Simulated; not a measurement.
# HgMnEr2As2, r2SCAN: a self-consistent calculation at fixed positions

Program: an electronic-structure code (development build), plane waves with its own PAW datasets. The cell is a stack of two films. It was generated, and needn't be a real material.

## Input

Lengths are in Å, energies in eV and positions fractional. Keys for the starting density, mixing and convergence are left out.

```yaml
crystal:
  lattice:
    - [4.342599, -0.02452, 0.042601]
    - [2.192535, -3.782253, 0.109024]
    - [0.083878, -0.199439, 8.871808]
  atoms:
    - { symbol: Hg, position: [0.738576, 0.145847, 0.072043] }
    - { symbol: Mn, position: [0.380612, 0.823342, 0.193666] }
    - { symbol: Er, position: [0.468355, 0.141133, 0.537677] }
    - { symbol: Er, position: [0.861172, 0.451248, 0.859202] }
    - { symbol: As, position: [0.825379, 0.466027, 0.366483] }
    - { symbol: As, position: [0.197286, 0.760869, 0.695506] }
kpoints:
  mp_grid: { grid: [5, 5, 2], shift: [0.0, 0.5, 0.5] }
magnetization:
  spin_polarized: false
scf:
  occupations: { method: gaussian, width: 0.2319 }
  lower_state_search: standard
hamiltonian:
  pseudopotentials: { kind: paw }
  xc: r2scan
basis:
  ecutwfc: 500
```

## Result

- Free energy: -51654.8578 eV per cell, -8609.1430 eV per atom (its zero depends on the PAW datasets)
- Energy extrapolated to zero smearing: -51654.4415 eV per cell
- Valence electrons: 109
- k-points at the start of the run: 25
- Spin: not polarised

Electrons near each atom are the smooth valence density's integral over a sphere (radii in Å: Hg 1.40, Mn 1.40, Er 1.40, As 1.40). The spheres may overlap, only waves up to 11 Å⁻¹ are summed, and the values aren't ionic charges.

| Atom | Electrons |
|---|---|
| Hg 1 | 18.81 |
| Mn 2 | 14.25 |
| Er 3 | 19.98 |
| Er 4 | 20.08 |
| As 5 | 14.13 |
| As 6 | 14.32 |

Long-wave Fourier components of the smooth valence density, as its integral over the cell times exp(-iG·r), in electrons:

| h k l | d, Å | Re | Im |
|---|---|---|---|
| 0 0 1 | 8.864 | 0.57 | 2.06 |
| 0 0 2 | 4.432 | 1.72 | -6.96 |
| 1 1 0 | 3.779 | 3.54 | -14.4 |
| 0 1 0 | 3.767 | -1.67 | -9.70 |
| 1 0 0 | 3.745 | -6.17 | 15.2 |
| 1 1 1 | 3.527 | 9.16 | -11.2 |
| 0 1 1 | 3.525 | -3.96 | -8.78 |
| 1 0 -1 | 3.457 | 5.72 | 5.43 |
| 1 0 1 | 3.442 | 20.5 | 29.5 |
| 1 1 -1 | 3.428 | 24.5 | -5.50 |
| 0 1 -1 | 3.411 | -2.00 | 9.19 |
| 0 0 3 | 2.954 | -13.2 | -2.04 |
| 0 1 2 | 2.937 | 18.3 | -66.0 |
| 1 1 2 | 2.933 | 15.9 | 4.16 |

This state isn't known to be the ground state.
